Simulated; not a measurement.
# Ge2Hf2Te2, PBE: a self-consistent calculation at fixed positions

Program: an electronic-structure code (development build), plane waves with its own PAW datasets. The cell is a crystal's, with a point defect. It was generated, and needn't be a real material.

## Input

Lengths are in Å, energies in eV and positions fractional. Keys for the starting density, mixing and convergence are left out.

```yaml
crystal:
  lattice:
    - [3.768798, 0.020815, 0.009909]
    - [0.020815, 3.795141, 0.032055]
    - [0.021765, 0.070405, 8.532159]
  atoms:
    - { symbol: Ge, position: [0.999739, 0.50074, 0.243198] }
    - { symbol: Hf, position: [0.499424, 0.009985, 0.767003] }
    - { symbol: Te, position: [0.006347, 0.503577, 0.620415] }
    - { symbol: Te, position: [0.504531, 0.982843, 0.384] }
    - { symbol: Ge, position: [0.003168, 0.001403, 0.994158] }
    - { symbol: Hf, position: [0.520487, 0.491146, 0.000823] }
kpoints:
  mp_grid: { grid: [5, 5, 2], shift: [0.0, 0.5, 0.5] }
magnetization:
  spin_polarized: false
scf:
  occupations: { method: fermi_dirac }
  lower_state_search: "off"
hamiltonian:
  pseudopotentials: { kind: paw }
  xc: pbe
basis:
  ecutwfc: 420
```

## Result

- Free energy: -53992.4607 eV per cell, -8998.7435 eV per atom (its zero depends on the PAW datasets)
- Energy extrapolated to zero smearing: -53992.4058 eV per cell
- Valence electrons: 112
- k-points at the start of the run: 25
- Spin: not polarised

Electrons near each atom are the smooth valence density's integral over a sphere (radii in Å: Ge 1.40, Hf 1.40, Te 1.40). The spheres may overlap, only waves up to 11 Å⁻¹ are summed, and the values aren't ionic charges.

| Atom | Electrons |
|---|---|
| Ge 1 | 12.91 |
| Hf 2 | 24.26 |
| Te 3 | 14.22 |
| Te 4 | 14.08 |
| Ge 5 | 13.44 |
| Hf 6 | 24.33 |

Long-wave Fourier components of the smooth valence density, as the integral over the cell of the density times exp(-iG·r), in electrons:

| h k l | d, Å | Re | Im |
|---|---|---|---|
| 0 0 1 | 8.531 | 19.2 | 11.8 |
| 0 0 2 | 4.266 | 2.61 | 4.16 |
| 0 1 0 | 3.795 | -0.05 | -0.97 |
| 1 0 0 | 3.769 | -17.8 | 2.16 |
| 0 1 1 | 3.489 | -5.20 | 13.2 |
| 1 0 1 | 3.454 | -9.16 | -12.3 |
| 0 1 -1 | 3.446 | -8.80 | -17.7 |
| 1 0 -1 | 3.441 | -10.3 | 16.9 |
| 0 1 2 | 2.859 | -14.4 | 23.2 |
| 0 0 3 | 2.844 | 30.6 | -6.21 |
| 1 0 2 | 2.831 | -1.17 | -19.3 |
| 1 0 -2 | 2.817 | -0.09 | 23.2 |
| 0 1 -2 | 2.812 | -13.2 | -22.7 |
| 1 1 0 | 2.689 | -16.8 | -0.60 |

This state isn't known to be the ground state.
